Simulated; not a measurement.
# Y2S2O6F2, RPBE: a self-consistent calculation at fixed positions

Program: an electronic-structure code (development build), plane waves with its own PAW datasets. The cell is a known structure type with other elements put in, then strained and with its atoms displaced. It was generated, and needn't be a real material.

## Input

Lengths are in Å, energies in eV and positions fractional. Keys for the starting density, mixing and convergence are left out.

```yaml
crystal:
  lattice:
    - [4.668213, 4.179548, 0.022956]
    - [4.627728, -4.134175, 0.007539]
    - [-0.017783, -0.010076, -5.457656]
  atoms:
    - { symbol: "Y", position: [0.196044, 0.825837, 0.000233] }
    - { symbol: "Y", position: [0.799888, 0.198694, 0.981731] }
    - { symbol: S, position: [0.29123, 0.288467, 0.697512] }
    - { symbol: S, position: [0.699598, 0.717905, 0.265319] }
    - { symbol: O, position: [0.524809, 0.221818, 0.780306] }
    - { symbol: O, position: [0.794211, 0.469071, 0.214648] }
    - { symbol: O, position: [0.489586, 0.806921, 0.284321] }
    - { symbol: O, position: [0.236764, 0.532684, 0.791168] }
    - { symbol: F, position: [0.246005, 0.270949, 0.416395] }
    - { symbol: F, position: [0.698013, 0.733837, 0.627826] }
    - { symbol: O, position: [0.136935, 0.114935, 0.841431] }
    - { symbol: O, position: [0.877681, 0.886681, 0.200595] }
kpoints:
  mp_grid: { grid: [3, 3, 4], shift: [0.0, 0.5, 0.0] }
magnetization:
  spin_polarized: false
scf:
  occupations: { method: fermi_dirac }
  lower_state_search: "off"
hamiltonian:
  pseudopotentials: { kind: paw }
  xc: rpbe
basis:
  ecutwfc: 420
```

## Result

- Free energy: -14553.4572 eV per cell, -1212.7881 eV per atom (its zero depends on the PAW datasets)
- Energy extrapolated to zero smearing: -14553.3928 eV per cell
- Valence electrons: 84
- k-points at the start of the run: 19
- Spin: not polarised

Electrons near each atom are the smooth valence density's integral over a sphere (radii in Å: Y 1.40, S 1.32, O 0.95, F 0.96). The spheres may overlap, only waves up to 11 Å⁻¹ are summed, and the values aren't ionic charges.

| Atom | Electrons |
|---|---|
| Y 1 | 9.19 |
| Y 2 | 9.20 |
| S 3 | 8.21 |
| S 4 | 8.31 |
| O 5 | 5.94 |
| O 6 | 5.82 |
| O 7 | 6.08 |
| O 8 | 5.84 |
| F 9 | 6.84 |
| F 10 | 6.65 |
| O 11 | 5.87 |
| O 12 | 5.81 |

Long-wave Fourier components of the smooth valence density, as its integral over the cell times exp(-iG·r), in electrons:

| h k l | d, Å | Re | Im |
|---|---|---|---|
| 1 0 0 | 6.227 | -0.34 | -0.16 |
| 0 1 0 | 6.167 | 3.58 | -0.52 |
| 0 0 1 | 5.457 | 11.7 | 1.59 |
| 1 1 0 | 4.648 | -4.86 | -2.98 |
| 1 -1 0 | 4.157 | 11.6 | 1.51 |
| 1 0 -1 | 4.119 | -4.26 | 3.75 |
| 0 1 -1 | 4.090 | -6.05 | -0.31 |
| 1 0 1 | 4.090 | 23.6 | -1.90 |
| 0 1 1 | 4.084 | 21.2 | -2.66 |
| 1 1 -1 | 3.550 | 33.7 | -0.63 |
| 1 1 1 | 3.527 | 11.8 | 2.50 |
| 1 -1 -1 | 3.313 | -15.4 | -5.47 |
| 1 -1 1 | 3.301 | -14.7 | -3.04 |
| 2 0 0 | 3.113 | -22.9 | -3.38 |

This state isn't known to be the ground state.
